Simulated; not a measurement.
# Si4O2N4, PBE: a self-consistent calculation at fixed positions

Program: an electronic-structure code (development build), plane waves with its own PAW datasets. The cell is strained, with displaced atoms. It was generated, and needn't be a real material.

## Input

Lengths are in Å, energies in eV and positions fractional. Keys for the starting density, mixing and convergence are left out.

```yaml
crystal:
  lattice:
    - [4.406984, 2.671656, -0.082081]
    - [4.43965, -2.72421, -0.065284]
    - [0.080832, 0.014822, -4.96271]
  atoms:
    - { symbol: Si, position: [0.330988, 0.001031, 0.718068] }
    - { symbol: Si, position: [0.648516, 0.995547, 0.213897] }
    - { symbol: Si, position: [0.96341, 0.676441, 0.740104] }
    - { symbol: Si, position: [0.023217, 0.341283, 0.246131] }
    - { symbol: O, position: [0.200404, 0.791972, 0.777354] }
    - { symbol: O, position: [0.78557, 0.192161, 0.277572] }
    - { symbol: "N", position: [0.332287, 0.091576, 0.380036] }
    - { symbol: "N", position: [0.656073, 0.903573, 0.891176] }
    - { symbol: "N", position: [0.926002, 0.64175, 0.379749] }
    - { symbol: "N", position: [0.098134, 0.314206, 0.876129] }
kpoints:
  mp_grid: { grid: [4, 4, 4], shift: [0.0, 0.0, 0.0] }
magnetization:
  spin_polarized: false
scf:
  occupations: { method: fermi_dirac }
  lower_state_search: "off"
hamiltonian:
  pseudopotentials: { kind: paw }
  xc: pbe
basis:
  ecutwfc: 420
```

## Result

- Free energy: -5223.3582 eV per cell, -522.3358 eV per atom (its zero depends on the PAW datasets)
- Energy extrapolated to zero smearing: -5223.3582 eV per cell
- Valence electrons: 48
- k-points at the start of the run: 36
- Spin: not polarised

Electrons near each atom are the smooth valence density's integral over a sphere (radii in Å: Si 1.40, O 0.95, N 1.02). The spheres may overlap, only waves up to 11 Å⁻¹ are summed, and the values aren't ionic charges.

| Atom | Electrons |
|---|---|
| Si 1 | 6.46 |
| Si 2 | 6.49 |
| Si 3 | 5.98 |
| Si 4 | 6.11 |
| O 5 | 6.05 |
| O 6 | 5.99 |
| N 7 | 5.45 |
| N 8 | 5.44 |
| N 9 | 5.31 |
| N 10 | 5.24 |

Long-wave Fourier components of the smooth valence density, as its integral over the cell times exp(-iG·r), in electrons:

| h k l | d, Å | Re | Im |
|---|---|---|---|
| 0 0 1 | 4.961 | 0.10 | -0.18 |
| 0 1 0 | 4.631 | 8.21 | -0.26 |
| 1 0 0 | 4.581 | 7.57 | -0.61 |
| 1 1 0 | 4.421 | -9.67 | -0.01 |
| 0 1 1 | 3.405 | -8.64 | 0.07 |
| 1 0 1 | 3.404 | 8.64 | 1.29 |
| 0 1 -1 | 3.365 | 10.1 | -0.02 |
| 1 1 1 | 3.356 | 0.89 | 0.43 |
| 1 0 -1 | 3.328 | -9.58 | 0.61 |
| 1 1 -1 | 3.248 | -1.01 | -0.38 |
| 1 -1 0 | 2.698 | -7.98 | -0.06 |
| 1 2 0 | 2.600 | -3.95 | 0.05 |
| 2 1 0 | 2.574 | -4.94 | 0.30 |
| 0 0 2 | 2.480 | -8.36 | 14.3 |

This state isn't known to be the ground state.
